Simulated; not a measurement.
# Al2F10Ru2, PBE: a self-consistent calculation at fixed positions

Program: an electronic-structure code (development build), plane waves with its own PAW datasets. The cell is a known structure type with other elements put in, then strained and with its atoms displaced. It was generated, and needn't be a real material.

## Input

Lengths are in Å, energies in eV and positions fractional. Keys for the starting density, mixing and convergence are left out.

```yaml
crystal:
  lattice:
    - [-9.722722, 0.134944, 0.036828]
    - [-0.01382, 0.012469, 3.632343]
    - [-0.076574, 5.013502, 1.833325]
  atoms:
    - { symbol: Al, position: [0.753247, 0.82212, 0.403808] }
    - { symbol: Al, position: [0.250294, 0.229749, 0.587294] }
    - { symbol: F, position: [0.883368, 0.722791, 0.658229] }
    - { symbol: F, position: [0.114321, 0.382437, 0.336902] }
    - { symbol: F, position: [0.614709, 0.730535, 0.666776] }
    - { symbol: F, position: [0.38264, 0.368607, 0.342775] }
    - { symbol: F, position: [0.747833, 0.283327, 0.388243] }
    - { symbol: F, position: [0.246108, 0.684125, 0.5975] }
    - { symbol: F, position: [0.888144, 0.944857, 0.119967] }
    - { symbol: F, position: [0.112245, 0.044631, 0.889194] }
    - { symbol: F, position: [0.609613, 0.940816, 0.123581] }
    - { symbol: F, position: [0.388408, 0.059006, 0.870718] }
    - { symbol: Ru, position: [0.995975, 0.506222, 0.997081] }
    - { symbol: Ru, position: [0.497584, 0.502097, 0.001778] }
kpoints:
  mp_grid: { grid: [2, 5, 4], shift: [0.0, 0.0, 0.5] }
magnetization:
  spin_polarized: false
scf:
  occupations: { method: fermi_dirac }
  lower_state_search: "off"
hamiltonian:
  pseudopotentials: { kind: paw }
  xc: pbe
basis:
  ecutwfc: 420
```

## Result

- Free energy: -20919.6644 eV per cell, -1494.2617 eV per atom (its zero depends on the PAW datasets)
- Energy extrapolated to zero smearing: -20919.5569 eV per cell
- Valence electrons: 108
- k-points at the start of the run: 20
- Spin: not polarised

Electrons near each atom are the smooth valence density's integral over a sphere (radii in Å: Al 1.40, F 0.96, Ru 1.40). The spheres may overlap, only waves up to 11 Å⁻¹ are summed, and the values aren't ionic charges.

| Atom | Electrons |
|---|---|
| Al 1 | 4.08 |
| Al 2 | 4.16 |
| F 3 | 6.76 |
| F 4 | 6.75 |
| F 5 | 6.77 |
| F 6 | 6.80 |
| F 7 | 6.83 |
| F 8 | 6.83 |
| F 9 | 6.73 |
| F 10 | 6.71 |
| F 11 | 6.70 |
| F 12 | 6.71 |
| Ru 13 | 14.87 |
| Ru 14 | 14.91 |

Long-wave Fourier components of the smooth valence density, as its integral over the cell times exp(-iG·r), in electrons:

| h k l | d, Å | Re | Im |
|---|---|---|---|
| 1 0 0 | 9.720 | 0.07 | 0.05 |
| 0 0 1 | 5.006 | 18.3 | -0.45 |
| 2 0 0 | 4.860 | 17.5 | 0.65 |
| 1 0 1 | 4.501 | 5.95 | 0.37 |
| 1 0 -1 | 4.401 | -5.43 | 0.68 |
| 2 0 1 | 3.536 | 32.9 | 0.81 |
| 2 0 -1 | 3.439 | 33.2 | -0.06 |
| 0 1 1 | 3.422 | -15.2 | 3.98 |
| 0 1 0 | 3.407 | -12.7 | 3.78 |
| 1 1 1 | 3.244 | 8.92 | -6.61 |
| 3 0 0 | 3.240 | -0.40 | 0.45 |
| 1 -1 0 | 3.218 | 7.30 | 4.50 |
| 1 1 0 | 3.213 | -8.19 | 6.23 |
| 1 -1 -1 | 3.211 | -7.89 | -5.50 |

This state isn't known to be the ground state.
